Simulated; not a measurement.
# SbI4, PBE with spin-orbit coupling: a self-consistent calculation at fixed positions

Program: an electronic-structure code (development build), plane waves with its own PAW datasets. The cell is a known structure type with other elements put in, then strained and with its atoms displaced. It was generated, and needn't be a real material.

## Input

Lengths are in Å, energies in eV and positions fractional. Keys for the starting density, mixing and convergence are left out.

```yaml
crystal:
  lattice:
    - [6.00394, -0.140094, -0.028965]
    - [-0.140094, 6.129122, 0.025499]
    - [-0.028965, 0.025499, 5.991433]
  atoms:
    - { symbol: Sb, position: [0.005339, 0.005015, 0.019712] }
    - { symbol: I, position: [0.252223, 0.251027, 0.2527] }
    - { symbol: I, position: [0.779518, 0.692329, 0.265784] }
    - { symbol: I, position: [0.288406, 0.753159, 0.726664] }
    - { symbol: I, position: [0.756605, 0.294119, 0.75713] }
kpoints:
  mp_grid: { grid: [3, 3, 3], shift: [0.5, 0.0, 0.5] }
magnetization:
  noncollinear: true
  spin_orbit: true
scf:
  occupations: { method: cold, width: 0.0115 }
hamiltonian:
  pseudopotentials: { kind: paw_fr }
  xc: pbe
basis:
  ecutwfc: 420
```

## Result

- Free energy: -36550.8876 eV per cell, -7310.1775 eV per atom (its zero depends on the PAW datasets)
- Energy extrapolated to zero smearing: -36550.8875 eV per cell
- Valence electrons: 83
- k-points at the start of the run: 14
- Spin: spinor wavefunctions, with every site's spin moment under 0.01 μB

Electrons near each atom are the smooth valence density's integral over a sphere (radii in Å: Sb 1.40, I 1.40). The spheres may overlap, only waves up to 11 Å⁻¹ are summed, and the values aren't ionic charges.

| Atom | Electrons |
|---|---|
| Sb 1 | 13.08 |
| I 2 | 15.15 |
| I 3 | 15.06 |
| I 4 | 15.02 |
| I 5 | 15.04 |

Long-wave Fourier components of the smooth valence density, as its integral over the cell times exp(-iG·r), in electrons:

| h k l | d, Å | Re | Im |
|---|---|---|---|
| 0 1 0 | 6.124 | 3.69 | -0.72 |
| 1 0 0 | 5.999 | 12.3 | -0.25 |
| 0 0 1 | 5.991 | 9.38 | -1.52 |
| 1 -1 0 | 4.388 | 9.73 | -7.04 |
| 0 1 1 | 4.300 | 9.78 | -3.79 |
| 0 1 -1 | 4.265 | 12.2 | -3.73 |
| 1 0 -1 | 4.259 | 11.8 | 7.04 |
| 1 0 1 | 4.219 | 10.2 | -5.03 |
| 1 1 0 | 4.190 | 9.89 | -9.95 |
| 1 -1 -1 | 3.562 | 15.8 | 45.0 |
| 1 -1 1 | 3.519 | 4.00 | -44.5 |
| 1 1 -1 | 3.435 | 5.31 | -42.7 |
| 1 1 1 | 3.432 | 14.3 | 42.3 |
| 0 2 0 | 3.062 | -28.1 | -1.46 |

This state isn't known to be the ground state.
